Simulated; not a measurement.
# K2PtS2, B3LYP5: a self-consistent calculation at fixed positions

Program: an electronic-structure code (development build), plane waves with its own PAW datasets. The cell is strained, with displaced atoms. It was generated, and needn't be a real material.

## Input

Lengths are in Å, energies in eV and positions fractional. Keys for the starting density, mixing and convergence are left out.

```yaml
crystal:
  lattice:
    - [-0.064259, 0.098254, 3.641354]
    - [4.696062, -3.484002, 1.639933]
    - [4.894014, 3.660937, -1.807651]
  atoms:
    - { symbol: K, position: [0.555205, 0.690931, 0.691389] }
    - { symbol: K, position: [0.487578, 0.30661, 0.292374] }
    - { symbol: Pt, position: [0.005645, 0.049462, 0.045986] }
    - { symbol: S, position: [0.700985, 0.790263, 0.222747] }
    - { symbol: S, position: [0.359046, 0.213089, 0.79179] }
kpoints:
  mp_grid: { grid: [4, 2, 2], shift: [0, 0, 0] }
magnetization:
  spin_polarized: false
scf:
  occupations: { method: gaussian, width: 0.0637 }
hamiltonian:
  pseudopotentials: { kind: paw }
  xc: b3lyp5
basis:
  ecutwfc: 420
```

## Result

The hybrid ran on the mesh above. Its free energy and density were then corrected to a 5×3×3 mesh, by adding the change that a BLYP run showed between the two meshes.

- Free energy: -17426.9021 eV per cell, -3485.3804 eV per atom (its zero depends on the PAW datasets)
- Valence electrons: 48
- k-points at the start of the run: 12
- Spin: not polarised

Electrons near each atom are the smooth valence density's integral over a sphere (radii in Å: K 1.40, Pt 1.40, S 1.32). The spheres may overlap, only waves up to 11 Å⁻¹ are summed, and the values aren't ionic charges.

| Atom | Electrons |
|---|---|
| K 1 | 7.84 |
| K 2 | 7.89 |
| Pt 3 | 17.09 |
| S 4 | 5.39 |
| S 5 | 5.43 |

Long-wave Fourier components of the smooth valence density, as the integral over the cell of the density times exp(-iG·r), in electrons:

| h k l | d, Å | Re | Im |
|---|---|---|---|
| 0 0 1 | 5.881 | 12.5 | -4.81 |
| 0 1 0 | 5.668 | 11.8 | -4.81 |
| 0 1 1 | 4.790 | 10.3 | -9.42 |
| 0 1 -1 | 3.616 | 18.0 | -1.01 |
| 1 0 -1 | 3.441 | 11.1 | 2.99 |
| 1 1 0 | 3.358 | 6.79 | -3.10 |
| 1 0 0 | 3.322 | -1.69 | 1.57 |
| 1 1 -1 | 3.179 | 1.50 | 1.12 |
| 0 1 2 | 2.964 | 15.9 | -7.33 |
| 0 0 2 | 2.941 | -3.67 | -6.20 |
| 0 2 1 | 2.881 | 15.9 | -7.60 |
| 0 2 0 | 2.834 | -3.01 | -5.96 |
| 1 -1 -1 | 2.750 | 12.0 | 4.56 |
| 1 0 -2 | 2.711 | 14.7 | 3.67 |

This state isn't known to be the ground state.
